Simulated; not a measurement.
# Ba4OSi2, a composed functional: a self-consistent calculation at fixed positions

Program: an electronic-structure code (development build), plane waves with its own PAW datasets. The cell is a known structure type with other elements put in, at an estimated volume. It was generated, and needn't be a real material.

## Input

Lengths are in Å, energies in eV and positions fractional. Keys for the starting density, mixing and convergence are left out.

```yaml
crystal:
  lattice:
    - [0.0, 4.933221, 0.0]
    - [4.933221, 0.0, 0.0]
    - [2.46661, 2.46661, -8.652422]
  atoms:
    - { symbol: Ba, position: [0.32751, 0.32751, 0.34498] }
    - { symbol: Ba, position: [0.67249, 0.67249, 0.65502] }
    - { symbol: O, position: [0.5, 0.5, 0.0] }
    - { symbol: Si, position: [0.1368, 0.1368, 0.7264] }
    - { symbol: Si, position: [0.8632, 0.8632, 0.2736] }
    - { symbol: Ba, position: [0.5, 0.0, 0.0] }
    - { symbol: Ba, position: [0.0, 0.5, 0.0] }
kpoints:
  mp_grid: { grid: [4, 4, 2], shift: [0.0, 0.0, 0.5] }
magnetization:
  spin_polarized: false
scf:
  occupations: { method: fermi_dirac }
  lower_state_search: "off"
hamiltonian:
  pseudopotentials: { kind: paw }
  xc: { exchange: b88, correlation: pbe }
basis:
  ecutwfc: 420
```

## Result

- Free energy: -25742.2374 eV per cell, -3677.4625 eV per atom (its zero depends on the PAW datasets)
- Energy extrapolated to zero smearing: -25742.1326 eV per cell
- Valence electrons: 54
- k-points at the start of the run: 10
- Spin: not polarised

Electrons near each atom are the smooth valence density's integral over a sphere (radii in Å: Ba 1.40, O 0.95, Si 1.40). The spheres may overlap, only waves up to 11 Å⁻¹ are summed, and the values aren't ionic charges.

| Atom | Electrons |
|---|---|
| Ba 1 | 7.37 |
| Ba 2 | 7.37 |
| O 3 | 5.70 |
| Si 4 | 3.05 |
| Si 5 | 3.05 |
| Ba 6 | 7.53 |
| Ba 7 | 7.53 |

Long-wave Fourier components of the smooth valence density, as its integral over the cell times exp(-iG·r), in electrons:

| h k l | d, Å | Re | Im |
|---|---|---|---|
| 0 0 1 | 8.652 | 12.4 | 0.00 |
| 0 1 0 | 4.744 | -7.89 | 0.00 |
| 0 1 1 | 4.744 | -7.89 | 0.00 |
| 1 0 0 | 4.744 | -7.89 | 0.00 |
| 1 0 1 | 4.744 | -7.89 | 0.00 |
| 0 0 2 | 4.326 | 8.17 | 0.00 |
| 0 1 2 | 3.749 | 1.24 | 0.00 |
| 1 0 2 | 3.749 | 1.24 | 0.00 |
| 0 1 -1 | 3.749 | 1.24 | 0.00 |
| 1 0 -1 | 3.749 | 1.24 | 0.00 |
| 1 1 1 | 3.488 | 8.07 | 0.00 |
| 1 -1 0 | 3.488 | 8.07 | 0.00 |
| 1 1 0 | 3.235 | -7.79 | 0.00 |
| 1 1 2 | 3.235 | -7.79 | 0.00 |

This state isn't known to be the ground state.
